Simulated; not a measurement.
# O6AuMoSr2, r2SCAN: a self-consistent calculation at fixed positions

Program: an electronic-structure code (development build), plane waves with its own PAW datasets. The cell is a slab in vacuum. It was generated, and needn't be a real material.

## Input

Lengths are in Å, energies in eV and positions fractional. Keys for the starting density, mixing and convergence are left out.

```yaml
crystal:
  lattice:
    - [5.578113, 0.0, 0.0]
    - [-0.00767, -5.582791, 0.0]
    - [0.0, 0.0, 19.28704035]
  atoms:
    - { symbol: O, position: [0.388325, 0.591735, 0.55888994] }
    - { symbol: O, position: [0.868298, 0.111741, 0.55928956] }
    - { symbol: Au, position: [0.383772, 0.606995, 0.44353802] }
    - { symbol: Mo, position: [0.848642, 0.121414, 0.4564505] }
    - { symbol: Sr, position: [0.374675, 0.134312, 0.54115103] }
    - { symbol: Sr, position: [0.858975, 0.632776, 0.55455973] }
    - { symbol: O, position: [0.160581, 0.353454, 0.44071044] }
    - { symbol: O, position: [0.659901, 0.426377, 0.46110292] }
    - { symbol: O, position: [0.579918, 0.842902, 0.45845672] }
    - { symbol: O, position: [0.093511, 0.854435, 0.44432546] }
kpoints:
  mp_grid: { grid: [3, 3, 1], shift: [0.5, 0.5, 0.0] }
magnetization:
  spin_polarized: false
scf:
  occupations: { method: fermi_dirac, width: 0.0151 }
  lower_state_search: "off"
hamiltonian:
  pseudopotentials: { kind: paw }
  xc: r2scan
efield:
  axis: 3
  dipole_correction: true
  amplitude: 0.148
basis:
  ecutwfc: 500
```

## Result

- Free energy: -28649.8844 eV per cell, -2864.9884 eV per atom (its zero depends on the PAW datasets)
- Energy extrapolated to zero smearing: -28649.8784 eV per cell
- Valence electrons: 89
- k-points at the start of the run: 5
- Spin: not polarised

Electrons near each atom are the smooth valence density's integral over a sphere (radii in Å: O 0.95, Au 1.40, Mo 1.40, Sr 1.40). The spheres may overlap, only waves up to 11 Å⁻¹ are summed, and the values aren't ionic charges.

| Atom | Electrons |
|---|---|
| O 1 | 5.57 |
| O 2 | 5.62 |
| Au 3 | 18.92 |
| Mo 4 | 12.62 |
| Sr 5 | 8.04 |
| Sr 6 | 8.02 |
| O 7 | 5.70 |
| O 8 | 5.79 |
| O 9 | 5.88 |
| O 10 | 5.61 |

Long-wave Fourier components of the smooth valence density, as its integral over the cell times exp(-iG·r), in electrons:

| h k l | d, Å | Re | Im |
|---|---|---|---|
| 0 0 1 | 19.287 | -83.3 | -7.44 |
| 0 0 2 | 9.643 | 67.4 | 13.8 |
| 0 0 3 | 6.429 | -44.9 | -18.3 |
| 0 1 0 | 5.583 | -7.03 | 3.92 |
| 1 0 0 | 5.578 | -6.89 | -1.29 |
| 0 1 1 | 5.363 | 7.92 | -1.35 |
| 0 1 -1 | 5.363 | 4.55 | -5.46 |
| 1 0 1 | 5.359 | 3.58 | 2.48 |
| 1 0 -1 | 5.359 | 9.59 | -0.85 |
| 0 1 2 | 4.832 | -7.16 | -1.73 |
| 0 1 -2 | 4.832 | -0.98 | 5.71 |
| 1 0 2 | 4.829 | -0.60 | -2.56 |
| 1 0 -2 | 4.829 | -10.9 | 3.45 |
| 0 0 4 | 4.822 | 20.2 | 20.5 |

This state isn't known to be the ground state.
